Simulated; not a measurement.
# Ta2S3Sn2, r2SCAN: a self-consistent calculation at fixed positions

Program: an electronic-structure code (development build), plane waves with its own PAW datasets. The cell is a crystal's, with a point defect. It was generated, and needn't be a real material.

## Input

Lengths are in Å, energies in eV and positions fractional. Keys for the starting density, mixing and convergence are left out.

```yaml
crystal:
  lattice:
    - [1.621031, 2.804627, 0.008807]
    - [-1.636681, 2.813662, 0.018605]
    - [-0.051676, 0.083467, 17.256799]
  atoms:
    - { symbol: Ta, position: [0.342197, 0.359692, 0.252137] }
    - { symbol: Ta, position: [0.681711, 0.658886, 0.751053] }
    - { symbol: S, position: [0.017567, 0.979648, 0.164395] }
    - { symbol: S, position: [0.020163, 0.969927, 0.661021] }
    - { symbol: S, position: [0.005786, 0.995811, 0.339586] }
    - { symbol: Sn, position: [0.969713, 0.009553, 0.003186] }
    - { symbol: Sn, position: [0.987702, 0.03426, 0.494598] }
kpoints:
  mp_grid: { grid: [6, 6, 1], shift: [0.5, 0.0, 0.0] }
magnetization:
  spin_polarized: false
scf:
  occupations: { method: fermi_dirac, width: 0.0202 }
  lower_state_search: "off"
hamiltonian:
  pseudopotentials: { kind: paw }
  xc: r2scan
total_charge: 1
basis:
  ecutwfc: 500
```

## Result

- Free energy: -34696.7242 eV per cell, -4956.6749 eV per atom (its zero depends on the PAW datasets)
- Energy extrapolated to zero smearing: -34696.7182 eV per cell
- Valence electrons: 71
- k-points at the start of the run: 18
- Spin: not polarised

Electrons near each atom are the smooth valence density's integral over a sphere (radii in Å: Ta 1.40, S 1.32, Sn 1.40). The spheres may overlap, only waves up to 11 Å⁻¹ are summed, and the values aren't ionic charges.

| Atom | Electrons |
|---|---|
| Ta 1 | 11.52 |
| Ta 2 | 11.01 |
| S 3 | 5.61 |
| S 4 | 5.52 |
| S 5 | 5.64 |
| Sn 6 | 11.99 |
| Sn 7 | 12.04 |

Long-wave Fourier components of the smooth valence density, as its integral over the cell times exp(-iG·r), in electrons:

| h k l | d, Å | Re | Im |
|---|---|---|---|
| 0 0 1 | 17.256 | -3.32 | -5.75 |
| 0 0 2 | 8.628 | -5.21 | -3.95 |
| 0 0 3 | 5.752 | 5.05 | -2.11 |
| 0 0 4 | 4.314 | 31.5 | 3.37 |
| 0 0 5 | 3.451 | -1.03 | 0.60 |
| 0 0 6 | 2.876 | 10.3 | 1.42 |
| 0 1 0 | 2.825 | 15.0 | -1.03 |
| 1 0 0 | 2.811 | 16.3 | 1.66 |
| 1 1 0 | 2.809 | 17.0 | 0.97 |
| 0 1 1 | 2.792 | -10.7 | -0.66 |
| 0 1 -1 | 2.783 | 8.56 | 2.82 |
| 1 1 1 | 2.777 | 9.22 | -1.80 |
| 1 0 -1 | 2.775 | 8.93 | 2.46 |
| 1 0 1 | 2.775 | -11.5 | -0.58 |

This state isn't known to be the ground state.
